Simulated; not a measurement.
# Ti10As10, PBE: a self-consistent calculation at fixed positions

Program: an electronic-structure code (development build), plane waves with its own PAW datasets. The cell is a slab in vacuum. It was generated, and needn't be a real material.

## Input

Lengths are in Å, energies in eV and positions fractional. Keys for the starting density, mixing and convergence are left out.

```yaml
crystal:
  lattice:
    - [3.679308, 0.0, 0.0]
    - [1.649595, -3.11767, 0.0]
    - [0.0, 0.0, 43.41095766]
  atoms:
    - { symbol: Ti, position: [0.326016, 0.485706, 0.17095666] }
    - { symbol: Ti, position: [0.054488, 0.152802, 0.24125607] }
    - { symbol: Ti, position: [0.648741, 0.866381, 0.31157637] }
    - { symbol: Ti, position: [0.23431, 0.636575, 0.37777231] }
    - { symbol: Ti, position: [0.886001, 0.377662, 0.44950193] }
    - { symbol: Ti, position: [0.434349, 0.113794, 0.51810476] }
    - { symbol: Ti, position: [0.130806, 0.790705, 0.59032794] }
    - { symbol: Ti, position: [0.661357, 0.590145, 0.65525907] }
    - { symbol: Ti, position: [0.295219, 0.312686, 0.72322297] }
    - { symbol: Ti, position: [0.87814, 0.043562, 0.79244646] }
    - { symbol: As, position: [0.734105, 0.750601, 0.20660471] }
    - { symbol: As, position: [0.276277, 0.526273, 0.2754008] }
    - { symbol: As, position: [0.933108, 0.246657, 0.34850403] }
    - { symbol: As, position: [0.504014, 0.054485, 0.41222171] }
    - { symbol: As, position: [0.158678, 0.739757, 0.48307649] }
    - { symbol: As, position: [0.746113, 0.483165, 0.55268734] }
    - { symbol: As, position: [0.307385, 0.210687, 0.62252365] }
    - { symbol: As, position: [0.982978, 0.963619, 0.69032129] }
    - { symbol: As, position: [0.550476, 0.709537, 0.75670352] }
    - { symbol: As, position: [0.195897, 0.406926, 0.82904334] }
kpoints:
  mp_grid: { grid: [6, 6, 1], shift: [0.5, 0.5, 0.0] }
magnetization:
  spin_polarized: false
scf:
  occupations: { method: fermi_dirac }
hamiltonian:
  pseudopotentials: { kind: paw }
  xc: pbe
basis:
  ecutwfc: 420
```

## Result

- Free energy: -73569.1120 eV per cell, -3678.4556 eV per atom (its zero depends on the PAW datasets)
- Energy extrapolated to zero smearing: -73568.8287 eV per cell
- Valence electrons: 270
- k-points at the start of the run: 18
- Spin: not polarised

Electrons near each atom are the smooth valence density's integral over a sphere (radii in Å: Ti 1.40, As 1.40). The spheres may overlap, only waves up to 11 Å⁻¹ are summed, and the values aren't ionic charges.

| Atom | Electrons |
|---|---|
| Ti 1 | 10.62 |
| Ti 2 | 11.08 |
| Ti 3 | 10.90 |
| Ti 4 | 11.25 |
| Ti 5 | 10.97 |
| Ti 6 | 11.00 |
| Ti 7 | 11.12 |
| Ti 8 | 11.07 |
| Ti 9 | 11.13 |
| Ti 10 | 10.89 |
| As 11 | 14.40 |
| As 12 | 14.45 |
| As 13 | 14.55 |
| As 14 | 14.39 |
| As 15 | 14.48 |
| As 16 | 14.35 |
| As 17 | 14.64 |
| As 18 | 14.46 |
| As 19 | 14.45 |
| As 20 | 13.92 |

Long-wave Fourier components of the smooth valence density, as its integral over the cell times exp(-iG·r), in electrons:

| h k l | d, Å | Re | Im |
|---|---|---|---|
| 0 0 1 | 43.411 | -103 | 1.96 |
| 0 0 2 | 21.706 | -58.1 | 0.63 |
| 0 0 3 | 14.470 | -6.55 | -0.64 |
| 0 0 4 | 10.853 | 17.9 | 1.18 |
| 0 0 5 | 8.682 | 24.2 | -1.44 |
| 0 0 6 | 7.235 | 9.61 | -3.81 |
| 0 0 7 | 6.202 | -10.8 | 1.58 |
| 0 0 8 | 5.426 | -8.06 | 4.87 |
| 0 0 9 | 4.823 | -13.2 | -0.33 |
| 0 0 10 | 4.341 | 0.88 | 0.24 |
| 0 0 11 | 3.946 | 14.6 | -4.38 |
| 0 0 12 | 3.618 | 4.65 | -5.29 |
| 0 0 13 | 3.339 | 2.08 | 2.13 |
| 1 0 0 | 3.252 | 5.36 | -19.3 |

This state isn't known to be the ground state.
